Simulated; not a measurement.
# CoNi3N, a composed functional: a self-consistent calculation at fixed positions

Program: an electronic-structure code (development build), plane waves with its own PAW datasets. The cell is a crystal's, with a point defect. It was generated, and needn't be a real material.

## Input

Lengths are in Å, energies in eV and positions fractional. Keys for the starting density, mixing and convergence are left out.

```yaml
crystal:
  lattice:
    - [3.570363, -0.025288, 0.008914]
    - [-0.025288, 3.501367, -0.01067]
    - [0.008914, -0.01067, 3.521724]
  atoms:
    - { symbol: Co, position: [0.995166, 0.990171, 0.990098] }
    - { symbol: Ni, position: [0.9909, 0.516424, 0.497508] }
    - { symbol: Ni, position: [0.509365, 0.996648, 0.49783] }
    - { symbol: Ni, position: [0.491093, 0.484589, 0.004819] }
    - { symbol: "N", position: [0.501489, 0.505191, 0.502198] }
kpoints:
  mp_grid: { grid: [5, 5, 5], shift: [0.5, 0.0, 0.0] }
magnetization:
  spin_polarized: false
scf:
  occupations: { method: fermi_dirac, width: 0.0657 }
  lower_state_search: "off"
hamiltonian:
  pseudopotentials: { kind: paw }
  xc:
    exchange: { pbe: { weight: 1.0, kappa: 0.911, mu: 0.1319 } }
    correlation: pbe
basis:
  ecutwfc: 420
```

## Result

- Free energy: -22880.7248 eV per cell, -4576.1450 eV per atom (its zero depends on the PAW datasets)
- Energy extrapolated to zero smearing: -22880.6675 eV per cell
- Valence electrons: 76
- k-points at the start of the run: 63
- Spin: not polarised

Electrons near each atom are the smooth valence density's integral over a sphere (radii in Å: Co 1.39, Ni 1.38, N 1.02). The spheres may overlap, only waves up to 11 Å⁻¹ are summed, and the values aren't ionic charges.

| Atom | Electrons |
|---|---|
| Co 1 | 17.00 |
| Ni 2 | 19.08 |
| Ni 3 | 19.23 |
| Ni 4 | 19.17 |
| N 5 | 5.69 |

Long-wave Fourier components of the smooth valence density, as its integral over the cell times exp(-iG·r), in electrons:

| h k l | d, Å | Re | Im |
|---|---|---|---|
| 1 0 0 | 3.570 | -4.63 | 1.33 |
| 0 0 1 | 3.522 | -4.64 | 0.03 |
| 0 1 0 | 3.501 | -4.47 | 1.36 |
| 1 -1 0 | 2.518 | 1.97 | -1.79 |
| 1 0 1 | 2.513 | 1.76 | -0.79 |
| 1 0 -1 | 2.501 | 1.79 | -2.82 |
| 0 1 -1 | 2.490 | 1.77 | -3.17 |
| 1 1 0 | 2.482 | 1.57 | 3.81 |
| 0 1 1 | 2.475 | 1.64 | -1.05 |
| 1 -1 1 | 2.056 | 39.4 | 0.68 |
| 1 -1 -1 | 2.041 | 39.2 | -0.56 |
| 1 1 -1 | 2.030 | 39.0 | 1.09 |
| 1 1 1 | 2.028 | 39.0 | 2.33 |
| 2 0 0 | 1.785 | 38.4 | 1.52 |

This state isn't known to be the ground state.
